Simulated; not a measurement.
# PbI2, a composed functional: a self-consistent calculation at fixed positions

Program: an electronic-structure code (development build), plane waves with its own PAW datasets. The system is an isolated atom, molecule or cluster in a periodic box.

## Input

Lengths are in Å, energies in eV and positions fractional. Keys for the starting density, mixing and convergence are left out.

```yaml
crystal:
  lattice:
    - [8.503724, 0.0, 0.0]
    - [0.0, 10.398821, 0.0]
    - [0.0, 0.0, 11.44678]
  atoms:
    - { symbol: Pb, position: [0.491924814, 0.492826995, 0.499899998] }
    - { symbol: I, position: [0.582741009, 0.658782903, 0.309978467] }
    - { symbol: I, position: [0.417258991, 0.341217097, 0.690021533] }
kpoints:
  mp_grid: { grid: [1, 1, 1], shift: [0.0, 0.0, 0.0] }
magnetization:
  spin_polarized: false
scf:
  occupations: { method: fermi_dirac }
  lower_state_search: "off"
hamiltonian:
  pseudopotentials: { kind: paw }
  xc: { exchange: { rpw86: 0.85, pbe: 0.15 }, correlation: lyp }
total_charge: -1
basis:
  ecutwfc: 420
```

## Result

- Free energy: -27072.0561 eV per cell, -9024.0187 eV per atom (its zero depends on the PAW datasets)
- Energy extrapolated to zero smearing: -27071.9439 eV per cell
- Valence electrons: 49
- k-points at the start of the run: 1
- Spin: not polarised

Electrons near each atom are the smooth valence density's integral over a sphere (radii in Å: Pb 1.40, I 1.40). The spheres may overlap, only waves up to 11 Å⁻¹ are summed, and the values aren't ionic charges.

| Atom | Electrons |
|---|---|
| Pb 1 | 11.98 |
| I 2 | 15.09 |
| I 3 | 15.11 |

Long-wave Fourier components of the smooth valence density, as its integral over the cell times exp(-iG·r), in electrons:

| h k l | d, Å | Re | Im |
|---|---|---|---|
| 0 0 1 | 11.447 | -25.4 | -0.06 |
| 0 1 0 | 10.399 | -30.9 | -0.55 |
| 1 0 0 | 8.504 | -40.5 | -0.62 |
| 0 1 1 | 7.697 | 43.3 | 0.57 |
| 0 1 -1 | 7.697 | -6.07 | 0.52 |
| 1 0 1 | 6.826 | 36.0 | 0.64 |
| 1 0 -1 | 6.826 | 7.56 | 0.57 |
| 1 1 0 | 6.583 | 13.4 | 1.12 |
| 1 -1 0 | 6.583 | 38.9 | 0.08 |
| 0 0 2 | 5.723 | -10.0 | 0.04 |
| 1 1 1 | 5.707 | -38.9 | -1.09 |
| 1 1 -1 | 5.707 | 15.3 | -1.07 |
| 1 -1 1 | 5.707 | -8.36 | -0.10 |
| 1 -1 -1 | 5.707 | -33.3 | -0.04 |

This state isn't known to be the ground state.
